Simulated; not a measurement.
# As2Cd2Li, PBE with spin-orbit coupling: a self-consistent calculation at fixed positions

Program: an electronic-structure code (development build), plane waves with its own PAW datasets. The cell is a known structure type with other elements put in, then strained and with its atoms displaced. It was generated, and needn't be a real material.

## Input

Lengths are in Å, energies in eV and positions fractional. Keys for the starting density, mixing and convergence are left out.

```yaml
crystal:
  lattice:
    - [4.047982, 0.025322, 0.112347]
    - [-2.002062, 3.494213, -0.005127]
    - [0.183808, 0.096436, 6.772633]
  atoms:
    - { symbol: As, position: [0.245575, 0.600169, 0.236375] }
    - { symbol: As, position: [0.6958, 0.359851, 0.740016] }
    - { symbol: Cd, position: [0.372104, 0.661617, 0.628744] }
    - { symbol: Cd, position: [0.66884, 0.360453, 0.382795] }
    - { symbol: Li, position: [0.955169, 0.9656, 0.984678] }
kpoints:
  mp_grid: { grid: [5, 5, 3], shift: [0.5, 0.5, 0.0] }
magnetization:
  noncollinear: true
  spin_orbit: true
scf:
  occupations: { method: fermi_dirac }
hamiltonian:
  pseudopotentials: { kind: paw_fr }
  xc: pbe
basis:
  ecutwfc: 420
```

## Result

- Free energy: -26429.9278 eV per cell, -5285.9856 eV per atom (its zero depends on the PAW datasets)
- Energy extrapolated to zero smearing: -26429.8892 eV per cell
- Valence electrons: 73
- k-points at the start of the run: 38
- Spin: spinor wavefunctions, with every site's spin moment under 0.01 μB

Electrons near each atom are the smooth valence density's integral over a sphere (radii in Å: As 1.40, Cd 1.40, Li 1.40). The spheres may overlap, only waves up to 11 Å⁻¹ are summed, and the values aren't ionic charges.

| Atom | Electrons |
|---|---|
| As 1 | 14.34 |
| As 2 | 14.47 |
| Cd 3 | 19.19 |
| Cd 4 | 19.27 |
| Li 5 | 2.51 |

Long-wave Fourier components of the smooth valence density, as its integral over the cell times exp(-iG·r), in electrons:

| h k l | d, Å | Re | Im |
|---|---|---|---|
| 0 0 1 | 6.763 | -23.2 | 1.21 |
| 1 0 0 | 3.520 | -19.0 | 2.19 |
| 0 1 0 | 3.506 | -31.3 | -0.41 |
| 1 -1 0 | 3.486 | -19.4 | -0.07 |
| 0 0 2 | 3.381 | -18.8 | -2.90 |
| 1 0 1 | 3.204 | 8.85 | -9.19 |
| 0 1 1 | 3.149 | 11.5 | 3.78 |
| 1 -1 1 | 3.141 | 6.35 | 3.73 |
| 0 1 -1 | 3.077 | 14.5 | -1.39 |
| 1 -1 -1 | 3.057 | 8.79 | -0.35 |
| 1 0 -1 | 3.046 | 18.1 | 2.89 |
| 1 0 2 | 2.517 | -15.1 | 5.37 |
| 0 1 2 | 2.469 | 32.1 | 1.54 |
| 1 -1 2 | 2.468 | 33.0 | -0.38 |

This state isn't known to be the ground state.
